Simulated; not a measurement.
# Mn2Na2Ge2, HSE06: a self-consistent calculation at fixed positions

Program: an electronic-structure code (development build), plane waves with its own PAW datasets. The cell is a known structure type with other elements put in, then strained and with its atoms displaced. It was generated, and needn't be a real material.

## Input

Lengths are in Å, energies in eV and positions fractional. Keys for the starting density, mixing and convergence are left out.

```yaml
crystal:
  lattice:
    - [4.12871, 0.008448, 0.010191]
    - [0.008448, 4.179014, -0.01292]
    - [0.017514, -0.022206, 7.056305]
  atoms:
    - { symbol: Mn, position: [0.990826, 0.016057, 0.996734], spin: 4.5 }
    - { symbol: Mn, position: [0.510889, 0.500187, 0.00386], spin: 4.5 }
    - { symbol: Na, position: [0.491936, 0.019426, 0.648972] }
    - { symbol: Na, position: [0.00968, 0.509363, 0.347247] }
    - { symbol: Ge, position: [0.494138, 0.00207, 0.217992] }
    - { symbol: Ge, position: [0.007653, 0.503132, 0.774524] }
kpoints:
  mp_grid: { grid: [3, 3, 2], shift: [0, 0, 0] }
magnetization:
  spin_polarized: true
scf:
  occupations: { method: fermi_dirac }
hamiltonian:
  pseudopotentials: { kind: paw }
  xc: hse06
basis:
  ecutwfc: 420
```

## Result

The hybrid ran on the mesh above. Its free energy and density were then corrected to a 4×4×3 mesh, by adding the change that a PBE run showed between the two meshes.

- Free energy: -19361.4330 eV per cell, -3226.9055 eV per atom (its zero depends on the PAW datasets)
- Valence electrons: 76
- k-points at the start of the run: 10
- Spin: collinear
- Total spin moment of the cell: about 8.0 μB

Electrons near each atom are the smooth valence density's integral over a sphere (radii in Å: Mn 1.40, Na 1.40, Ge 1.40). The spheres may overlap, only waves up to 11 Å⁻¹ are summed, and the values aren't ionic charges. The spin moments are the program's own, from other spheres that don't overlap.

| Atom | Electrons | Spin moment, μB |
|---|---|---|
| Mn 1 | 14.23 | 4.12 |
| Mn 2 | 14.23 | 4.13 |
| Na 3 | 8.32 | 0.00 |
| Na 4 | 8.33 | 0.01 |
| Ge 5 | 13.09 | -0.23 |
| Ge 6 | 13.05 | -0.24 |

Long-wave Fourier components of the smooth valence density, as its integral over the cell times exp(-iG·r), in electrons:

| h k l | d, Å | Re | Im |
|---|---|---|---|
| 0 0 1 | 7.056 | 22.5 | -0.06 |
| 0 1 0 | 4.179 | -0.10 | -1.61 |
| 1 0 0 | 4.129 | 0.00 | -0.28 |
| 0 1 -1 | 3.606 | -0.40 | 8.19 |
| 0 1 1 | 3.586 | 1.05 | -9.88 |
| 1 0 1 | 3.571 | -0.29 | 11.7 |
| 1 0 -1 | 3.556 | -0.41 | -8.17 |
| 0 0 2 | 3.528 | -1.94 | -1.13 |
| 1 1 0 | 2.943 | -11.9 | 0.53 |
| 1 -1 0 | 2.931 | -12.0 | -0.40 |
| 1 1 -1 | 2.717 | 24.0 | -1.72 |
| 1 1 1 | 2.715 | 22.9 | -1.78 |
| 1 -1 1 | 2.714 | 23.5 | 1.51 |
| 0 1 -2 | 2.704 | 1.68 | 16.6 |

This state isn't known to be the ground state.
